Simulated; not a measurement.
# Cu2Si2Sm2, a composed functional: a self-consistent calculation at fixed positions

Program: an electronic-structure code (development build), plane waves with its own PAW datasets. The cell is strained, with displaced atoms. It was generated, and needn't be a real material.

## Input

Lengths are in Å, energies in eV and positions fractional. Keys for the starting density, mixing and convergence are left out.

```yaml
crystal:
  lattice:
    - [4.12985, 0.002282, 0.009851]
    - [-2.062949, 3.711332, -0.015872]
    - [0.018051, -0.023162, 7.777057]
  atoms:
    - { symbol: Cu, position: [0.342585, 0.656303, 0.247426] }
    - { symbol: Cu, position: [0.659158, 0.406143, 0.789773] }
    - { symbol: Si, position: [0.403586, 0.716184, 0.750848] }
    - { symbol: Si, position: [0.666936, 0.323349, 0.241767] }
    - { symbol: Sm, position: [0.016986, 0.974659, 0.023429] }
    - { symbol: Sm, position: [0.022304, 0.922643, 0.477209] }
kpoints:
  mp_grid: { grid: [5, 5, 3], shift: [0.0, 0.5, 0.0] }
magnetization:
  spin_polarized: false
scf:
  occupations: { method: fermi_dirac }
  lower_state_search: "off"
hamiltonian:
  pseudopotentials: { kind: paw }
  xc: { exchange: { rpbe: 0.62, slater: 0.38 }, correlation: pbesol }
basis:
  ecutwfc: 420
```

## Result

- Free energy: -30755.4437 eV per cell, -5125.9073 eV per atom (its zero depends on the PAW datasets)
- Energy extrapolated to zero smearing: -30754.6408 eV per cell
- Valence electrons: 78
- k-points at the start of the run: 38
- Spin: not polarised

Electrons near each atom are the smooth valence density's integral over a sphere (radii in Å: Cu 1.40, Si 1.40, Sm 1.40). The spheres may overlap, only waves up to 11 Å⁻¹ are summed, and the values aren't ionic charges.

| Atom | Electrons |
|---|---|
| Cu 1 | 18.82 |
| Cu 2 | 18.77 |
| Si 3 | 3.50 |
| Si 4 | 3.52 |
| Sm 5 | 13.76 |
| Sm 6 | 13.72 |

Long-wave Fourier components of the smooth valence density, as the integral over the cell of the density times exp(-iG·r), in electrons:

| h k l | d, Å | Re | Im |
|---|---|---|---|
| 0 0 1 | 7.777 | 4.99 | -4.69 |
| 0 0 2 | 3.888 | -13.4 | 6.92 |
| 0 1 0 | 3.712 | -3.73 | 11.1 |
| 1 0 0 | 3.611 | 0.77 | -1.88 |
| 1 -1 0 | 3.607 | 10.0 | -9.78 |
| 0 1 -1 | 3.358 | -21.3 | 1.18 |
| 0 1 1 | 3.343 | 16.7 | -11.0 |
| 1 -1 1 | 3.281 | 26.2 | 2.91 |
| 1 0 1 | 3.277 | -25.4 | 0.54 |
| 1 0 -1 | 3.273 | 21.1 | 6.09 |
| 1 -1 -1 | 3.264 | -23.7 | -4.07 |
| 0 1 -2 | 2.693 | 28.7 | 5.31 |
| 0 1 2 | 2.677 | 35.1 | -5.71 |
| 1 -1 2 | 2.654 | 26.6 | -7.01 |

This state isn't known to be the ground state. Spin polarisation was switched off, and a magnetic state may lie much lower.
